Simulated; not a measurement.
# Bi2O4ClGd, r2SCAN +U: a self-consistent calculation at fixed positions

Program: an electronic-structure code (development build), plane waves with its own PAW datasets. The cell is strained, with displaced atoms. It was generated, and needn't be a real material.

## Input

Lengths are in Å, energies in eV and positions fractional. Keys for the starting density, mixing and convergence are left out.

```yaml
crystal:
  lattice:
    - [3.955945, 0.016901, -0.03265]
    - [0.016901, 3.868915, -0.057308]
    - [-0.07516, -0.131922, 8.845743]
  atoms:
    - { symbol: Bi, position: [0.506401, 0.511988, 0.724388] }
    - { symbol: Bi, position: [0.536014, 0.483802, 0.289876] }
    - { symbol: O, position: [0.598494, 0.924879, 0.862924] }
    - { symbol: O, position: [0.07346, 0.458528, 0.848906] }
    - { symbol: O, position: [0.539038, 0.924509, 0.146291] }
    - { symbol: O, position: [0.985878, 0.505748, 0.179978] }
    - { symbol: Cl, position: [0.967023, 0.979476, 0.483631] }
    - { symbol: Gd, position: [0.002637, 0.97999, 0.997313] }
kpoints:
  mp_grid: { grid: [5, 5, 2], shift: [0.0, 0.5, 0.5] }
magnetization:
  spin_polarized: true
scf:
  occupations: { method: cold, width: 0.0141 }
hamiltonian:
  pseudopotentials: { kind: paw }
  xc: r2scan
  hubbard:
    projectors: all-electron-ortho-atomic
    sites: [{ species: Gd, l: f, u: 5.8, j: 0.59 }]
basis:
  ecutwfc: 500
```

## Result

- Free energy: -37531.1650 eV per cell, -4691.3956 eV per atom (its zero depends on the PAW datasets)
- Energy extrapolated to zero smearing: -37531.1650 eV per cell
- Valence electrons: 79
- k-points at the start of the run: 25
- Spin: collinear
- Total spin moment of the cell: about 7.0 μB

Electrons near each atom are the smooth valence density's integral over a sphere (radii in Å: Bi 1.40, O 0.95, Cl 1.28, Gd 1.40). The spheres may overlap, only waves up to 11 Å⁻¹ are summed, and the values aren't ionic charges. The spin moments are the program's own, from other spheres that don't overlap.

| Atom | Electrons | Spin moment, μB |
|---|---|---|
| Bi 1 | 12.82 | 0.00 |
| Bi 2 | 12.78 | 0.00 |
| O 3 | 5.85 | -0.01 |
| O 4 | 5.76 | -0.01 |
| O 5 | 5.72 | -0.02 |
| O 6 | 5.74 | -0.01 |
| Cl 7 | 6.21 | 0.00 |
| Gd 8 | 15.93 | 6.72 |

Eigenvalues of the Hubbard occupation matrices (spin up; spin down):

- Gd 8 4f: 1.00 1.00 1.00 1.00 1.00 1.00 1.00; 0.00 0.00 0.01 0.01 0.01 0.01 0.02

Long-wave Fourier components of the smooth valence density, as its integral over the cell times exp(-iG·r), in electrons:

| h k l | d, Å | Re | Im |
|---|---|---|---|
| 0 0 1 | 8.842 | 17.8 | -1.00 |
| 0 0 2 | 4.421 | -8.26 | 4.28 |
| 1 0 0 | 3.955 | -1.53 | 5.79 |
| 0 1 0 | 3.868 | -3.23 | 5.42 |
| 1 0 -1 | 3.633 | 8.04 | 0.50 |
| 1 0 1 | 3.588 | 13.2 | -0.91 |
| 0 1 -1 | 3.583 | 12.3 | 3.33 |
| 0 1 1 | 3.506 | 11.7 | 3.33 |
| 1 0 -2 | 2.972 | 25.2 | -2.39 |
| 0 1 -2 | 2.955 | 28.6 | 2.15 |
| 0 0 3 | 2.947 | -0.80 | 1.38 |
| 1 0 2 | 2.924 | 24.6 | -0.83 |
| 0 1 2 | 2.869 | 30.8 | 0.55 |
| 1 1 0 | 2.777 | 9.87 | 0.72 |

This state isn't known to be the ground state.
